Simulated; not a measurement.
# Co2CaP2, r2SCAN with spin-orbit coupling: a self-consistent calculation at fixed positions

Program: an electronic-structure code (development build), plane waves with its own PAW datasets. The cell is a known structure type with other elements put in, at an estimated volume. It was generated, and needn't be a real material.

## Input

Lengths are in Å, energies in eV and positions fractional. Keys for the starting density, mixing and convergence are left out.

```yaml
crystal:
  lattice:
    - [1.9694, 3.4111, 0.0]
    - [-1.9694, 3.4111, 0.0]
    - [0.0, 0.0, 6.47503]
  atoms:
    - { symbol: Co, position: [0.3333, 0.3334, 0.6369], spin: 3, spin_axis: [0.0, 0.0, 1.0] }
    - { symbol: Co, position: [0.6667, 0.6666, 0.3631], spin: -3, spin_axis: [0.0, 0.0, 1.0] }
    - { symbol: Ca, position: [0.0, 0.0, 0.0] }
    - { symbol: P, position: [0.3333, 0.3334, 0.2405] }
    - { symbol: P, position: [0.6667, 0.6666, 0.7595] }
kpoints:
  mp_grid: { grid: [5, 5, 3], shift: [0.0, 0.0, 0.0] }
magnetization:
  noncollinear: true
  spin_orbit: true
scf:
  occupations: { method: fermi_dirac }
hamiltonian:
  pseudopotentials: { kind: paw_fr }
  xc: r2scan
basis:
  ecutwfc: 500
```

## Result

- Free energy: -13601.6808 eV per cell, -2720.3362 eV per atom (its zero depends on the PAW datasets)
- Energy extrapolated to zero smearing: -13601.6428 eV per cell
- Valence electrons: 54
- k-points at the start of the run: 40
- Spin: spinor wavefunctions
- Total spin moment of the cell: about (0.0, 0.0, 0.0) μB

Electrons near each atom are the smooth valence density's integral over a sphere (radii in Å: Co 1.39, Ca 1.40, P 1.39). The spheres may overlap, only waves up to 11 Å⁻¹ are summed, and the values aren't ionic charges. The spin moments are the program's own, under a smooth weight round each atom that overlaps its neighbours', so an atom can show some of a neighbour's spin and they needn't add up to the total.

| Atom | Electrons | Spin moment (x, y, z), μB |
|---|---|---|
| Co 1 | 16.43 | 0.00, 0.00, 1.80 |
| Co 2 | 16.43 | 0.00, 0.00, -1.80 |
| Ca 3 | 8.65 | 0.00, 0.00, 0.00 |
| P 4 | 4.70 | 0.00, 0.00, 0.00 |
| P 5 | 4.70 | 0.00, 0.00, 0.00 |

Long-wave Fourier components of the smooth valence density, as the integral over the cell of the density times exp(-iG·r), in electrons:

| h k l | d, Å | Re | Im |
|---|---|---|---|
| 0 0 1 | 6.475 | -11.5 | 0.00 |
| 0 1 0 | 3.411 | -9.40 | 0.00 |
| 1 0 0 | 3.411 | -9.39 | 0.00 |
| 1 1 0 | 3.411 | -9.39 | 0.00 |
| 0 0 2 | 3.237 | -2.20 | 0.00 |
| 0 1 1 | 3.018 | 27.1 | 0.00 |
| 0 1 -1 | 3.018 | 0.35 | 0.00 |
| 1 0 1 | 3.018 | 27.1 | 0.00 |
| 1 0 -1 | 3.018 | 0.34 | 0.00 |
| 1 1 1 | 3.018 | 0.34 | 0.00 |
| 1 1 -1 | 3.018 | 27.1 | 0.00 |
| 0 1 2 | 2.348 | -11.8 | 0.00 |
| 0 1 -2 | 2.348 | 25.6 | 0.00 |
| 1 0 2 | 2.348 | -11.8 | 0.00 |

This state isn't known to be the ground state.
